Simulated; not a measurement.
# TiCl3, r2SCAN: a self-consistent calculation at fixed positions

Program: an electronic-structure code (development build), plane waves with its own PAW datasets. The cell is a known structure type with other elements put in, then strained and with its atoms displaced. It was generated, and needn't be a real material.

## Input

Lengths are in Å, energies in eV and positions fractional. Keys for the starting density, mixing and convergence are left out.

```yaml
crystal:
  lattice:
    - [3.554199, 0.017861, -0.074921]
    - [0.017861, 3.486803, -0.027133]
    - [-0.074921, -0.027133, 3.553854]
  atoms:
    - { symbol: Ti, position: [0.969746, 0.987667, 0.983586] }
    - { symbol: Cl, position: [0.975542, 0.5052, 0.539153] }
    - { symbol: Cl, position: [0.482675, 0.977807, 0.479866] }
    - { symbol: Cl, position: [0.487963, 0.50091, 0.037764] }
kpoints:
  mp_grid: { grid: [5, 5, 5], shift: [0.5, 0.5, 0.5] }
magnetization:
  spin_polarized: false
scf:
  occupations: { method: cold, width: 0.033 }
  lower_state_search: "off"
hamiltonian:
  pseudopotentials: { kind: paw }
  xc: r2scan
basis:
  ecutwfc: 500
```

## Result

- Free energy: -5749.5818 eV per cell, -1437.3955 eV per atom (its zero depends on the PAW datasets)
- Energy extrapolated to zero smearing: -5749.5818 eV per cell
- Valence electrons: 33
- k-points at the start of the run: 63
- Spin: not polarised

Electrons near each atom are the smooth valence density's integral over a sphere (radii in Å: Ti 1.40, Cl 1.28). The spheres may overlap, only waves up to 11 Å⁻¹ are summed, and the values aren't ionic charges.

| Atom | Electrons |
|---|---|
| Ti 1 | 11.40 |
| Cl 2 | 6.85 |
| Cl 3 | 6.84 |
| Cl 4 | 6.85 |

Long-wave Fourier components of the smooth valence density, as the integral over the cell of the density times exp(-iG·r), in electrons:

| h k l | d, Å | Re | Im |
|---|---|---|---|
| 1 0 0 | 3.552 | 3.71 | 1.42 |
| 0 0 1 | 3.551 | 3.87 | 0.40 |
| 0 1 0 | 3.486 | 3.78 | 1.37 |
| 1 0 -1 | 2.566 | 3.98 | -1.43 |
| 0 1 -1 | 2.507 | 3.64 | -0.20 |
| 1 1 0 | 2.500 | 3.47 | 0.92 |
| 1 -1 0 | 2.476 | 3.61 | 0.48 |
| 0 1 1 | 2.469 | 3.57 | 0.35 |
| 1 0 1 | 2.460 | 3.30 | 3.08 |
| 1 1 -1 | 2.084 | 9.87 | 2.17 |
| 1 -1 -1 | 2.049 | 9.56 | 0.98 |
| 1 -1 1 | 2.014 | 9.29 | 0.85 |
| 1 1 1 | 2.006 | 8.88 | 1.88 |
| 2 0 0 | 1.776 | 6.39 | 2.10 |

This state isn't known to be the ground state.
